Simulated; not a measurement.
# Rh3Nd, r2SCAN: a self-consistent calculation at fixed positions

Program: an electronic-structure code (development build), plane waves with its own PAW datasets. The cell is a known structure type with other elements put in, at an estimated volume. It was generated, and needn't be a real material.

## Input

Lengths are in Å, energies in eV and positions fractional. Keys for the starting density, mixing and convergence are left out.

```yaml
crystal:
  lattice:
    - [4.20024, 0.0, 0.0]
    - [0.0, 4.20024, 0.0]
    - [0.0, 0.0, 4.20024]
  atoms:
    - { symbol: Rh, position: [0.0, 0.5, 0.5] }
    - { symbol: Rh, position: [0.5, 0.0, 0.5] }
    - { symbol: Rh, position: [0.5, 0.5, 0.0] }
    - { symbol: Nd, position: [0.0, 0.0, 0.0] }
kpoints:
  mp_grid: { grid: [4, 4, 4], shift: [0.0, 0.0, 0.0] }
magnetization:
  spin_polarized: false
scf:
  occupations: { method: fermi_dirac }
  lower_state_search: "off"
hamiltonian:
  pseudopotentials: { kind: paw }
  xc: r2scan
basis:
  ecutwfc: 500
```

## Result

- Free energy: -26590.0301 eV per cell, -6647.5075 eV per atom (its zero depends on the PAW datasets)
- Energy extrapolated to zero smearing: -26589.8257 eV per cell
- Valence electrons: 65
- k-points at the start of the run: 10
- Spin: not polarised

Electrons near each atom are the smooth valence density's integral over a sphere (radii in Å: Rh 1.40, Nd 1.40). The spheres may overlap, only waves up to 11 Å⁻¹ are summed, and the values aren't ionic charges.

| Atom | Electrons |
|---|---|
| Rh 1 | 16.11 |
| Rh 2 | 16.11 |
| Rh 3 | 16.11 |
| Nd 4 | 11.64 |

Long-wave Fourier components of the smooth valence density, as the integral over the cell of the density times exp(-iG·r), in electrons:

| h k l | d, Å | Re | Im |
|---|---|---|---|
| 0 0 1 | 4.200 | -4.17 | 0.00 |
| 0 1 0 | 4.200 | -4.17 | 0.00 |
| 1 0 0 | 4.200 | -4.17 | 0.00 |
| 0 1 1 | 2.970 | -4.23 | 0.00 |
| 0 1 -1 | 2.970 | -4.23 | 0.00 |
| 1 0 1 | 2.970 | -4.23 | 0.00 |
| 1 0 -1 | 2.970 | -4.23 | 0.00 |
| 1 1 0 | 2.970 | -4.23 | 0.00 |
| 1 -1 0 | 2.970 | -4.23 | 0.00 |
| 1 1 1 | 2.425 | 30.6 | 0.00 |
| 1 1 -1 | 2.425 | 30.6 | 0.00 |
| 1 -1 1 | 2.425 | 30.6 | 0.00 |
| 1 -1 -1 | 2.425 | 30.6 | 0.00 |
| 0 0 2 | 2.100 | 25.0 | 0.00 |

A later search on this cell and these settings reached a state 4.4 meV per atom lower, so the state above isn't the ground state. Spin polarisation was switched off, and a magnetic state may lie much lower.
